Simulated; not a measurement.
# SiFe2V, ωPBEh: a self-consistent calculation at fixed positions

Program: an electronic-structure code (development build), plane waves with its own PAW datasets. The cell is strained, with displaced atoms. It was generated, and needn't be a real material.

## Input

Lengths are in Å, energies in eV and positions fractional. Keys for the starting density, mixing and convergence are left out.

```yaml
crystal:
  lattice:
    - [0.009311, 2.659528, 2.710807]
    - [2.806401, -0.011719, 2.731838]
    - [2.754576, 2.628733, 0.040106]
  atoms:
    - { symbol: Si, position: [0.507419, 0.596209, 0.510458] }
    - { symbol: Fe, position: [0.171777, 0.311103, 0.262845] }
    - { symbol: Fe, position: [0.737886, 0.744513, 0.755597] }
    - { symbol: V, position: [0.930288, 0.066827, 0.002861] }
kpoints:
  mp_grid: { grid: [4, 3, 4], shift: [0, 0, 0] }
magnetization:
  spin_polarized: false
scf:
  occupations: { method: fermi_dirac, width: 0.1182 }
hamiltonian:
  pseudopotentials: { kind: paw }
  xc: wpbeh
basis:
  ecutwfc: 420
```

## Result

The hybrid ran on the mesh above. Its free energy and density were then corrected to a 6×6×6 mesh, by adding the change that a PBE run showed between the two meshes.

- Free energy: -12505.9212 eV per cell, -3126.4803 eV per atom (its zero depends on the PAW datasets)
- Valence electrons: 49
- k-points at the start of the run: 26
- Spin: not polarised

Electrons near each atom are the smooth valence density's integral over a sphere (radii in Å: Si 1.40, Fe 1.40, V 1.40). The spheres may overlap, only waves up to 11 Å⁻¹ are summed, and the values aren't ionic charges.

| Atom | Electrons |
|---|---|
| Si 1 | 4.95 |
| Fe 2 | 17.00 |
| Fe 3 | 17.11 |
| V 4 | 13.30 |

Long-wave Fourier components of the smooth valence density, as the integral over the cell of the density times exp(-iG·r), in electrons:

| h k l | d, Å | Re | Im |
|---|---|---|---|
| 0 1 0 | 3.158 | 1.94 | -1.93 |
| 1 1 1 | 3.140 | 8.28 | 0.91 |
| 1 0 0 | 3.127 | 11.2 | 5.14 |
| 0 0 1 | 3.080 | 6.75 | -0.03 |
| 0 1 1 | 2.775 | -13.0 | 1.00 |
| 1 1 0 | 2.701 | -13.2 | -2.79 |
| 1 0 1 | 2.650 | -12.8 | -1.75 |
| 1 2 1 | 1.958 | 20.7 | -4.15 |
| 1 -1 0 | 1.932 | 16.7 | 10.6 |
| 1 0 -1 | 1.914 | 19.4 | 7.55 |
| 1 1 2 | 1.901 | 21.0 | -0.16 |
| 2 1 1 | 1.898 | 19.4 | 7.40 |
| 0 1 -1 | 1.884 | 20.1 | -3.81 |
| 0 2 1 | 1.679 | 8.36 | -5.85 |

This state isn't known to be the ground state. Spin polarisation was switched off, and a magnetic state may lie much lower.
